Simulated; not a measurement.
# O2S6La6P2, PBE: a self-consistent calculation at fixed positions

Program: an electronic-structure code (development build), plane waves with its own PAW datasets. The cell is a known structure type with other elements put in, then strained and with its atoms displaced. It was generated, and needn't be a real material.

## Input

Lengths are in Å, energies in eV and positions fractional. Keys for the starting density, mixing and convergence are left out.

```yaml
crystal:
  lattice:
    - [5.117281, 5.936602, -0.144913]
    - [5.210963, -6.013767, 0.078946]
    - [0.041148, 0.115015, -6.318295]
  atoms:
    - { symbol: O, position: [0.806587, 0.20088, 0.394655] }
    - { symbol: O, position: [0.187153, 0.815711, 0.861449] }
    - { symbol: S, position: [0.615836, 0.39582, 0.725159] }
    - { symbol: S, position: [0.373237, 0.633487, 0.201076] }
    - { symbol: La, position: [0.314905, 0.085859, 0.761215] }
    - { symbol: La, position: [0.682057, 0.932016, 0.243855] }
    - { symbol: La, position: [0.904791, 0.691471, 0.756191] }
    - { symbol: La, position: [0.07039, 0.299431, 0.244854] }
    - { symbol: S, position: [0.679644, 0.946685, 0.77447] }
    - { symbol: S, position: [0.312599, 0.067792, 0.24131] }
    - { symbol: S, position: [0.050776, 0.323923, 0.766332] }
    - { symbol: S, position: [0.964999, 0.700733, 0.274716] }
    - { symbol: P, position: [0.800124, 0.212083, 0.642433] }
    - { symbol: P, position: [0.205128, 0.795416, 0.156968] }
    - { symbol: La, position: [0.381634, 0.622445, 0.722481] }
    - { symbol: La, position: [0.635155, 0.379637, 0.198227] }
kpoints:
  mp_grid: { grid: [3, 3, 3], shift: [0.5, 0.0, 0.0] }
magnetization:
  spin_polarized: false
scf:
  occupations: { method: fermi_dirac, width: 0.0749 }
  lower_state_search: "off"
hamiltonian:
  pseudopotentials: { kind: paw }
  xc: pbe
basis:
  ecutwfc: 420
```

## Result

- Free energy: -45574.2589 eV per cell, -2848.3912 eV per atom (its zero depends on the PAW datasets)
- Energy extrapolated to zero smearing: -45574.1402 eV per cell
- Valence electrons: 124
- k-points at the start of the run: 14
- Spin: not polarised

Electrons near each atom are the smooth valence density's integral over a sphere (radii in Å: O 0.95, S 1.32, La 1.40, P 1.39). The spheres may overlap, only waves up to 11 Å⁻¹ are summed, and the values aren't ionic charges.

| Atom | Electrons |
|---|---|
| O 1 | 5.95 |
| O 2 | 5.72 |
| S 3 | 5.47 |
| S 4 | 5.57 |
| La 5 | 8.22 |
| La 6 | 8.23 |
| La 7 | 8.22 |
| La 8 | 8.28 |
| S 9 | 5.36 |
| S 10 | 5.39 |
| S 11 | 5.39 |
| S 12 | 5.49 |
| P 13 | 5.90 |
| P 14 | 5.41 |
| La 15 | 8.25 |
| La 16 | 8.24 |

Long-wave Fourier components of the smooth valence density, as its integral over the cell times exp(-iG·r), in electrons:

| h k l | d, Å | Re | Im |
|---|---|---|---|
| 0 1 0 | 7.873 | 1.16 | -0.69 |
| 1 0 0 | 7.752 | 0.46 | 1.02 |
| 0 0 1 | 6.315 | 3.32 | 1.13 |
| 1 -1 0 | 5.972 | -11.2 | -0.42 |
| 1 1 0 | 5.163 | 6.58 | -1.89 |
| 1 0 1 | 4.980 | 4.14 | -11.0 |
| 0 1 -1 | 4.961 | 8.02 | 10.5 |
| 0 1 1 | 4.892 | -7.13 | 7.11 |
| 1 0 -1 | 4.816 | -7.62 | -8.36 |
| 1 -1 1 | 4.421 | 7.86 | -4.70 |
| 1 -1 -1 | 4.261 | -6.07 | -8.82 |
| 1 1 1 | 4.024 | -0.70 | -1.31 |
| 1 1 -1 | 3.971 | -0.90 | 0.21 |
| 0 2 0 | 3.936 | -13.5 | 0.02 |

This state isn't known to be the ground state.
